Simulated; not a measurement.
# K2CdSe2O6, r2SCAN: a self-consistent calculation at fixed positions

Program: an electronic-structure code (development build), plane waves with its own PAW datasets. The cell is a known structure type with other elements put in, then strained and with its atoms displaced. It was generated, and needn't be a real material.

## Input

Lengths are in Å, energies in eV and positions fractional. Keys for the starting density, mixing and convergence are left out.

```yaml
crystal:
  lattice:
    - [2.851718, 4.959497, 0.001895]
    - [-2.871104, 4.97069, 0.003759]
    - [0.004396, -3.306445, 6.367143]
  atoms:
    - { symbol: K, position: [0.165836, 0.213865, 0.571245] }
    - { symbol: K, position: [0.79495, 0.840277, 0.3841] }
    - { symbol: Cd, position: [0.994908, 0.025379, 0.015308] }
    - { symbol: Se, position: [0.610433, 0.597369, 0.840997] }
    - { symbol: Se, position: [0.351599, 0.363928, 0.104005] }
    - { symbol: O, position: [0.787028, 0.303774, 0.808905] }
    - { symbol: O, position: [0.764959, 0.772363, 0.794809] }
    - { symbol: O, position: [0.27553, 0.744956, 0.770367] }
    - { symbol: O, position: [0.26327, 0.708684, 0.22768] }
    - { symbol: O, position: [0.756711, 0.242763, 0.244257] }
    - { symbol: O, position: [0.323874, 0.166341, 0.24399] }
kpoints:
  mp_grid: { grid: [4, 4, 3], shift: [0.0, 0.5, 0.0] }
magnetization:
  spin_polarized: false
scf:
  occupations: { method: methfessel_paxton, width: 0.0403 }
  lower_state_search: "off"
hamiltonian:
  pseudopotentials: { kind: paw }
  xc: r2scan
basis:
  ecutwfc: 500
```

## Result

- Free energy: -25715.4642 eV per cell, -2337.7695 eV per atom (its zero depends on the PAW datasets)
- Energy extrapolated to zero smearing: -25715.4642 eV per cell
- Valence electrons: 106
- k-points at the start of the run: 24
- Spin: not polarised

Electrons near each atom are the smooth valence density's integral over a sphere (radii in Å: K 1.40, Cd 1.40, Se 1.40, O 0.95). The spheres may overlap, only waves up to 11 Å⁻¹ are summed, and the values aren't ionic charges.

| Atom | Electrons |
|---|---|
| K 1 | 7.84 |
| K 2 | 7.86 |
| Cd 3 | 18.83 |
| Se 4 | 18.18 |
| Se 5 | 15.70 |
| O 6 | 6.21 |
| O 7 | 5.69 |
| O 8 | 5.86 |
| O 9 | 5.72 |
| O 10 | 5.61 |
| O 11 | 5.63 |

Long-wave Fourier components of the smooth valence density, as its integral over the cell times exp(-iG·r), in electrons:

| h k l | d, Å | Re | Im |
|---|---|---|---|
| 0 0 1 | 6.369 | 30.0 | -0.85 |
| 0 1 0 | 4.808 | 2.70 | -4.88 |
| 1 1 -1 | 4.804 | -1.02 | -2.16 |
| 1 0 0 | 4.792 | 2.30 | -0.24 |
| 1 1 0 | 4.408 | 17.2 | -3.25 |
| 0 1 -1 | 4.405 | 15.6 | 5.74 |
| 1 0 -1 | 4.395 | 16.3 | 0.75 |
| 0 1 1 | 3.445 | -15.8 | -12.0 |
| 1 1 -2 | 3.440 | -13.7 | 2.68 |
| 1 0 1 | 3.437 | -13.7 | -1.97 |
| 0 0 2 | 3.184 | -9.45 | 2.75 |
| 1 1 1 | 3.030 | 41.3 | 2.84 |
| 0 1 -2 | 3.027 | 37.0 | -7.37 |
| 1 0 -2 | 3.025 | 46.4 | -2.06 |

This state isn't known to be the ground state.
